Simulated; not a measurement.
# BrKSe2O8, PBE: a self-consistent calculation at fixed positions

Program: an electronic-structure code (development build), plane waves with its own PAW datasets. The cell is a known structure type with other elements put in, at an estimated volume. It was generated, and needn't be a real material.

## Input

Lengths are in Å, energies in eV and positions fractional. Keys for the starting density, mixing and convergence are left out.

```yaml
crystal:
  lattice:
    - [4.360822, 2.75654, 0.0]
    - [4.360822, -2.75654, 0.0]
    - [0.719846, 0.0, -8.396626]
  atoms:
    - { symbol: Br, position: [0.0, 0.0, 0.0] }
    - { symbol: K, position: [0.0, 0.0, 0.5] }
    - { symbol: Se, position: [0.3701, 0.3701, 0.798] }
    - { symbol: Se, position: [0.6299, 0.6299, 0.202] }
    - { symbol: O, position: [0.2371, 0.2371, 0.9374] }
    - { symbol: O, position: [0.7629, 0.7629, 0.0626] }
    - { symbol: O, position: [0.3128, 0.3128, 0.6298] }
    - { symbol: O, position: [0.6872, 0.6872, 0.3702] }
    - { symbol: O, position: [0.7066, 0.2416, 0.8193] }
    - { symbol: O, position: [0.7584, 0.2934, 0.1807] }
    - { symbol: O, position: [0.2934, 0.7584, 0.1807] }
    - { symbol: O, position: [0.2416, 0.7066, 0.8193] }
kpoints:
  mp_grid: { grid: [4, 4, 2], shift: [0.0, 0.0, 0.5] }
magnetization:
  spin_polarized: false
scf:
  occupations: { method: fermi_dirac, width: 0.0465 }
  lower_state_search: "off"
hamiltonian:
  pseudopotentials: { kind: paw }
  xc: pbe
basis:
  ecutwfc: 420
```

## Result

- Free energy: -19780.7065 eV per cell, -1648.3922 eV per atom (its zero depends on the PAW datasets)
- Energy extrapolated to zero smearing: -19780.6787 eV per cell
- Valence electrons: 96
- k-points at the start of the run: 10
- Spin: not polarised

Electrons near each atom are the smooth valence density's integral over a sphere (radii in Å: Br 1.40, K 1.40, Se 1.40, O 0.95). The spheres may overlap, only waves up to 11 Å⁻¹ are summed, and the values aren't ionic charges.

| Atom | Electrons |
|---|---|
| Br 1 | 6.03 |
| K 2 | 7.78 |
| Se 3 | 19.55 |
| Se 4 | 19.55 |
| O 5 | 5.89 |
| O 6 | 5.89 |
| O 7 | 5.91 |
| O 8 | 5.91 |
| O 9 | 5.86 |
| O 10 | 5.86 |
| O 11 | 5.86 |
| O 12 | 5.86 |

Long-wave Fourier components of the smooth valence density, as its integral over the cell times exp(-iG·r), in electrons:

| h k l | d, Å | Re | Im |
|---|---|---|---|
| 0 0 1 | 8.397 | 19.3 | 0.00 |
| 0 1 0 | 4.655 | -12.2 | 0.00 |
| 1 0 0 | 4.655 | -12.2 | 0.00 |
| 1 1 0 | 4.345 | 11.2 | 0.00 |
| 0 0 2 | 4.198 | -16.7 | 0.00 |
| 0 1 1 | 4.153 | 23.8 | 0.00 |
| 1 0 1 | 4.153 | 23.8 | 0.00 |
| 1 1 1 | 4.001 | -32.8 | 0.00 |
| 0 1 -1 | 3.995 | -32.8 | 0.00 |
| 1 0 -1 | 3.995 | -32.8 | 0.00 |
| 1 1 -1 | 3.731 | 33.7 | 0.00 |
| 0 1 2 | 3.191 | 29.5 | 0.00 |
| 1 0 2 | 3.191 | 29.5 | 0.00 |
| 1 1 2 | 3.157 | -17.3 | 0.00 |

This state isn't known to be the ground state.
